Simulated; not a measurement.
# Mo2Sc4, r2SCAN: a self-consistent calculation at fixed positions

Program: an electronic-structure code (development build), plane waves with its own PAW datasets. The cell is a known structure type with other elements put in, at an estimated volume. It was generated, and needn't be a real material.

## Input

Lengths are in Å, energies in eV and positions fractional. Keys for the starting density, mixing and convergence are left out.

```yaml
crystal:
  lattice:
    - [0.0, 3.89916984, 3.89916984]
    - [3.89916984, 0.0, 3.89916984]
    - [3.89916984, 3.89916984, 0.0]
  atoms:
    - { symbol: Mo, position: [0.0, 0.0, 0.0] }
    - { symbol: Mo, position: [0.25, 0.25, 0.25] }
    - { symbol: Sc, position: [0.625, 0.625, 0.625] }
    - { symbol: Sc, position: [0.125, 0.625, 0.625] }
    - { symbol: Sc, position: [0.625, 0.625, 0.125] }
    - { symbol: Sc, position: [0.625, 0.125, 0.625] }
kpoints:
  mp_grid: { grid: [4, 4, 4], shift: [0.0, 0.0, 0.0] }
magnetization:
  spin_polarized: false
scf:
  occupations: { method: cold, width: 0.0463 }
  lower_state_search: "off"
hamiltonian:
  pseudopotentials: { kind: paw }
  xc: r2scan
basis:
  ecutwfc: 500
```

## Result

- Free energy: -18492.7591 eV per cell, -3082.1265 eV per atom (its zero depends on the PAW datasets)
- Energy extrapolated to zero smearing: -18492.7591 eV per cell
- Valence electrons: 72
- k-points at the start of the run: 8
- Spin: not polarised

Electrons near each atom are the smooth valence density's integral over a sphere (radii in Å: Mo 1.40, Sc 1.40). The spheres may overlap, only waves up to 11 Å⁻¹ are summed, and the values aren't ionic charges.

| Atom | Electrons |
|---|---|
| Mo 1 | 12.24 |
| Mo 2 | 12.24 |
| Sc 3 | 9.82 |
| Sc 4 | 9.82 |
| Sc 5 | 9.82 |
| Sc 6 | 9.82 |

Long-wave Fourier components of the smooth valence density, as its integral over the cell times exp(-iG·r), in electrons:

| h k l | d, Å | Re | Im |
|---|---|---|---|
| 0 0 1 | 4.502 | -1.19 | 1.19 |
| 0 1 0 | 4.502 | -1.19 | 1.19 |
| 1 0 0 | 4.502 | -1.19 | 1.19 |
| 1 1 1 | 4.502 | -1.19 | -1.19 |
| 1 2 1 | 2.757 | 13.9 | 0.00 |
| 2 1 1 | 2.757 | 13.9 | 0.00 |
| 1 1 2 | 2.757 | 13.9 | 0.00 |
| 1 -1 0 | 2.757 | 13.9 | 0.00 |
| 0 1 -1 | 2.757 | 13.9 | 0.00 |
| 1 0 -1 | 2.757 | 13.9 | 0.00 |
| 0 2 1 | 2.351 | 12.6 | 12.6 |
| 1 2 2 | 2.351 | 12.6 | -12.6 |
| 2 0 1 | 2.351 | 12.6 | 12.6 |
| 2 1 2 | 2.351 | 12.6 | -12.6 |

This state isn't known to be the ground state.
